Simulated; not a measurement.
# YSbNi, r2SCAN: a self-consistent calculation at fixed positions

Program: an electronic-structure code (development build), plane waves with its own PAW datasets. The cell is disordered. It was generated, and needn't be a real material.

## Input

Lengths are in Å, energies in eV and positions fractional. Keys for the starting density, mixing and convergence are left out.

```yaml
crystal:
  lattice:
    - [4.999949, 0.563382, -1.333673]
    - [-0.086477, 3.136439, -0.646502]
    - [-0.114314, 0.643987, 4.282628]
  atoms:
    - { symbol: "Y", position: [0.154405, 0.642934, 0.035141] }
    - { symbol: Sb, position: [0.547613, 0.829133, 0.65896] }
    - { symbol: Ni, position: [0.715786, 0.273792, 0.179076] }
kpoints:
  mp_grid: { grid: [4, 6, 4], shift: [0.0, 0.0, 0.0] }
magnetization:
  spin_polarized: false
scf:
  occupations: { method: fermi_dirac }
  lower_state_search: "off"
hamiltonian:
  pseudopotentials: { kind: paw }
  xc: r2scan
basis:
  ecutwfc: 500
```

## Result

- Free energy: -16204.6161 eV per cell, -5401.5387 eV per atom (its zero depends on the PAW datasets)
- Energy extrapolated to zero smearing: -16204.5802 eV per cell
- Valence electrons: 44
- k-points at the start of the run: 52
- Spin: not polarised

Electrons near each atom are the smooth valence density's integral over a sphere (radii in Å: Y 1.40, Sb 1.40, Ni 1.38). The spheres may overlap, only waves up to 11 Å⁻¹ are summed, and the values aren't ionic charges.

| Atom | Electrons |
|---|---|
| Y 1 | 8.91 |
| Sb 2 | 13.20 |
| Ni 3 | 17.46 |

Long-wave Fourier components of the smooth valence density, as the integral over the cell of the density times exp(-iG·r), in electrons:

| h k l | d, Å | Re | Im |
|---|---|---|---|
| 1 0 0 | 4.985 | -10.4 | 12.7 |
| 0 0 1 | 4.179 | 7.65 | -6.23 |
| 1 0 -1 | 3.709 | -1.81 | 5.76 |
| 0 1 0 | 3.175 | -1.05 | -1.35 |
| 1 0 1 | 2.860 | 14.6 | -4.57 |
| 1 1 0 | 2.840 | 8.66 | -0.47 |
| 0 1 -1 | 2.552 | 10.8 | -11.2 |
| 1 1 -1 | 2.552 | 3.47 | 23.3 |
| 1 -1 0 | 2.541 | -17.3 | 3.36 |
| 0 1 1 | 2.505 | -21.2 | -0.50 |
| 2 0 0 | 2.493 | -6.53 | -13.0 |
| 2 0 -1 | 2.435 | -7.42 | -18.8 |
| 1 -1 -1 | 2.292 | 1.78 | -14.6 |
| 1 1 1 | 2.188 | 13.5 | -8.27 |

This state isn't known to be the ground state. Spin polarisation was switched off, and a magnetic state may lie much lower.
